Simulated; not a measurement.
# AgTa2SmAl2H8Na2, PBE: a self-consistent calculation at fixed positions

Program: an electronic-structure code (development build), plane waves with its own PAW datasets. The cell is a stack of two films. It was generated, and needn't be a real material.

## Input

Lengths are in Å, energies in eV and positions fractional. Keys for the starting density, mixing and convergence are left out.

```yaml
crystal:
  lattice:
    - [5.196785, -0.081623, -0.005612]
    - [-0.081623, 5.033112, -0.010938]
    - [-0.010894, -0.021232, 9.997688]
  atoms:
    - { symbol: Ag, position: [0.953802, 0.438975, 0.276514] }
    - { symbol: Ta, position: [0.950499, 0.896157, 0.095362] }
    - { symbol: Ta, position: [0.436123, 0.436996, 0.094762] }
    - { symbol: Sm, position: [0.433106, 0.920544, 0.290082] }
    - { symbol: Al, position: [0.221207, 0.253188, 0.570359] }
    - { symbol: Al, position: [0.72659, 0.269082, 0.857379] }
    - { symbol: H, position: [0.078827, 0.022651, 0.645536] }
    - { symbol: H, position: [0.519453, 0.406498, 0.935471] }
    - { symbol: H, position: [0.369258, 0.510079, 0.663859] }
    - { symbol: H, position: [0.950476, 0.120885, 0.932627] }
    - { symbol: H, position: [0.856284, 0.489346, 0.764749] }
    - { symbol: H, position: [0.45835, 0.113392, 0.488817] }
    - { symbol: H, position: [0.587256, 0.039242, 0.749609] }
    - { symbol: H, position: [0.99677, 0.424338, 0.483344] }
    - { symbol: Na, position: [0.713763, 0.759321, 0.56594] }
    - { symbol: Na, position: [0.21645, 0.766329, 0.84915] }
kpoints:
  mp_grid: { grid: [4, 4, 2], shift: [0.0, 0.0, 0.0] }
magnetization:
  spin_polarized: false
scf:
  occupations: { method: fermi_dirac }
  lower_state_search: "off"
hamiltonian:
  pseudopotentials: { kind: paw }
  xc: pbe
basis:
  ecutwfc: 420
```

## Result

- Free energy: -39864.1134 eV per cell, -2491.5071 eV per atom (its zero depends on the PAW datasets)
- Energy extrapolated to zero smearing: -39863.6178 eV per cell
- Valence electrons: 93
- k-points at the start of the run: 20
- Spin: not polarised

Electrons near each atom are the smooth valence density's integral over a sphere (radii in Å: Ag 1.40, Ta 1.40, Sm 1.40, Al 1.40, H 0.66, Na 1.40). The spheres may overlap, only waves up to 11 Å⁻¹ are summed, and the values aren't ionic charges.

| Atom | Electrons |
|---|---|
| Ag 1 | 17.98 |
| Ta 2 | 10.80 |
| Ta 3 | 10.96 |
| Sm 4 | 13.72 |
| Al 5 | 2.38 |
| Al 6 | 2.57 |
| H 7 | 0.72 |
| H 8 | 0.86 |
| H 9 | 0.66 |
| H 10 | 0.74 |
| H 11 | 0.71 |
| H 12 | 0.72 |
| H 13 | 0.67 |
| H 14 | 0.66 |
| Na 15 | 8.21 |
| Na 16 | 8.30 |

Long-wave Fourier components of the smooth valence density, as its integral over the cell times exp(-iG·r), in electrons:

| h k l | d, Å | Re | Im |
|---|---|---|---|
| 0 0 1 | 9.998 | 8.65 | -28.4 |
| 1 0 0 | 5.195 | 4.46 | -1.03 |
| 0 1 0 | 5.031 | -4.73 | 11.9 |
| 0 0 2 | 4.999 | -15.1 | -5.18 |
| 1 0 -1 | 4.614 | 0.82 | -3.77 |
| 1 0 1 | 4.605 | 3.71 | -12.3 |
| 0 1 -1 | 4.502 | 4.69 | -6.28 |
| 0 1 1 | 4.486 | -7.26 | 4.94 |
| 1 -1 0 | 3.673 | -9.37 | -0.99 |
| 1 0 -2 | 3.606 | -14.8 | 2.85 |
| 1 0 2 | 3.598 | 2.95 | 7.06 |
| 1 1 0 | 3.558 | -6.99 | -5.49 |
| 0 1 -2 | 3.554 | 3.74 | 1.42 |
| 0 1 2 | 3.538 | 4.79 | 2.99 |

This state isn't known to be the ground state.
